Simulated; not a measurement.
# Cs2Tm2Cd2Te6, r2SCAN: a self-consistent calculation at fixed positions

Program: an electronic-structure code (development build), plane waves with its own PAW datasets. The cell is strained, with displaced atoms. It was generated, and needn't be a real material.

## Input

Lengths are in Å, energies in eV and positions fractional. Keys for the starting density, mixing and convergence are left out.

```yaml
crystal:
  lattice:
    - [4.376212, -0.11549, -0.148402]
    - [2.406079, -8.023402, 0.011029]
    - [0.389435, 0.118503, -11.91731]
  atoms:
    - { symbol: Cs, position: [0.213516, 0.523072, 0.259427] }
    - { symbol: Cs, position: [0.726533, 0.509061, 0.746177] }
    - { symbol: Tm, position: [0.984275, 0.024054, 0.512879] }
    - { symbol: Tm, position: [0.960048, 0.967583, 0.01807] }
    - { symbol: Cd, position: [0.480734, 0.097191, 0.755182] }
    - { symbol: Cd, position: [0.543327, 0.859384, 0.272354] }
    - { symbol: Te, position: [0.353625, 0.234065, 0.57756] }
    - { symbol: Te, position: [0.628294, 0.743216, 0.046133] }
    - { symbol: Te, position: [0.645259, 0.738618, 0.455349] }
    - { symbol: Te, position: [0.378135, 0.23139, 0.943735] }
    - { symbol: Te, position: [0.036216, 0.895441, 0.788302] }
    - { symbol: Te, position: [0.929002, 0.147486, 0.254512] }
kpoints:
  mp_grid: { grid: [4, 3, 2], shift: [0.0, 0.0, 0.5] }
magnetization:
  spin_polarized: false
scf:
  occupations: { method: fermi_dirac, width: 0.0767 }
  lower_state_search: standard
hamiltonian:
  pseudopotentials: { kind: paw }
  xc: r2scan
basis:
  ecutwfc: 500
```

## Result

- Free energy: -95731.4230 eV per cell, -7977.6186 eV per atom (its zero depends on the PAW datasets)
- Energy extrapolated to zero smearing: -95731.1871 eV per cell
- Valence electrons: 200
- k-points at the start of the run: 12
- Spin: not polarised

Electrons near each atom are the smooth valence density's integral over a sphere (radii in Å: Cs 1.40, Tm 1.40, Cd 1.40, Te 1.40). The spheres may overlap, only waves up to 11 Å⁻¹ are summed, and the values aren't ionic charges.

| Atom | Electrons |
|---|---|
| Cs 1 | 6.72 |
| Cs 2 | 6.71 |
| Tm 3 | 20.83 |
| Tm 4 | 20.94 |
| Cd 5 | 19.20 |
| Cd 6 | 18.88 |
| Te 7 | 14.43 |
| Te 8 | 14.28 |
| Te 9 | 14.33 |
| Te 10 | 14.26 |
| Te 11 | 14.32 |
| Te 12 | 14.15 |

Long-wave Fourier components of the smooth valence density, as the integral over the cell of the density times exp(-iG·r), in electrons:

| h k l | d, Å | Re | Im |
|---|---|---|---|
| 0 0 1 | 11.895 | 1.22 | 2.88 |
| 0 1 0 | 7.956 | 76.4 | 3.62 |
| 0 1 -1 | 6.685 | -23.0 | -0.30 |
| 0 1 1 | 6.543 | 27.6 | 13.3 |
| 0 0 2 | 5.947 | 7.66 | 3.19 |
| 0 1 -2 | 4.818 | 16.0 | 3.93 |
| 0 1 2 | 4.711 | 0.35 | 5.91 |
| 1 1 0 | 4.269 | -7.62 | 2.18 |
| 1 0 0 | 4.151 | -3.86 | 11.5 |
| 1 1 1 | 4.096 | -23.5 | 8.74 |
| 1 0 1 | 4.008 | 18.0 | -3.02 |
| 0 2 0 | 3.978 | -1.03 | -7.01 |
| 0 0 3 | 3.965 | 3.05 | 3.91 |
| 1 1 -1 | 3.944 | 28.7 | 16.1 |

This state isn't known to be the ground state. Spin polarisation was switched off, and a magnetic state may lie much lower.
